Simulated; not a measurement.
# SLa, PBEsol with spin-orbit coupling: a self-consistent calculation at fixed positions

Program: an electronic-structure code (development build), plane waves with its own PAW datasets. The cell is a known structure type with other elements put in, then strained and with its atoms displaced. It was generated, and needn't be a real material.

## Input

Lengths are in Å, energies in eV and positions fractional. Keys for the starting density, mixing and convergence are left out.

```yaml
crystal:
  lattice:
    - [0.002617, 2.956767, 2.954532]
    - [2.955344, 0.002809, 2.954339]
    - [2.957249, 2.95848, 0.000904]
  atoms:
    - { symbol: S, position: [0.494937, 0.492636, 0.515075] }
    - { symbol: La, position: [0.999089, 0.003408, 0.992743] }
kpoints:
  mp_grid: { grid: [5, 5, 5], shift: [0.0, 0.0, 0.0] }
magnetization:
  noncollinear: true
  spin_orbit: true
scf:
  occupations: { method: gaussian, width: 0.1649 }
hamiltonian:
  pseudopotentials: { kind: paw_fr }
  xc: pbesol
basis:
  ecutwfc: 420
```

## Result

- Free energy: -7055.8404 eV per cell, -3527.9202 eV per atom (its zero depends on the PAW datasets)
- Energy extrapolated to zero smearing: -7055.8308 eV per cell
- Valence electrons: 17
- k-points at the start of the run: 63
- Spin: spinor wavefunctions, with every site's spin moment under 0.01 μB

Electrons near each atom are the smooth valence density's integral over a sphere (radii in Å: S 1.32, La 1.40). The spheres may overlap, only waves up to 11 Å⁻¹ are summed, and the values aren't ionic charges.

| Atom | Electrons |
|---|---|
| S 1 | 5.39 |
| La 2 | 8.22 |

Long-wave Fourier components of the smooth valence density, as its integral over the cell times exp(-iG·r), in electrons:

| h k l | d, Å | Re | Im |
|---|---|---|---|
| 1 1 1 | 3.415 | 1.66 | 0.20 |
| 0 0 1 | 3.413 | 1.67 | 0.54 |
| 1 0 0 | 3.411 | 1.66 | -0.08 |
| 0 1 0 | 3.410 | 1.66 | -0.26 |
| 1 0 1 | 2.956 | 6.46 | 0.04 |
| 0 1 1 | 2.955 | 6.46 | -0.03 |
| 1 1 0 | 2.954 | 6.45 | 0.14 |
| 1 1 2 | 2.091 | 2.63 | 0.01 |
| 2 1 1 | 2.090 | 2.64 | 0.07 |
| 1 2 1 | 2.089 | 2.63 | 0.04 |
| 0 1 -1 | 2.089 | 2.62 | 0.03 |
| 1 0 -1 | 2.089 | 2.62 | 0.06 |
| 1 -1 0 | 2.088 | 2.63 | 0.03 |
| 2 1 2 | 1.783 | 0.49 | 0.10 |

This state isn't known to be the ground state.
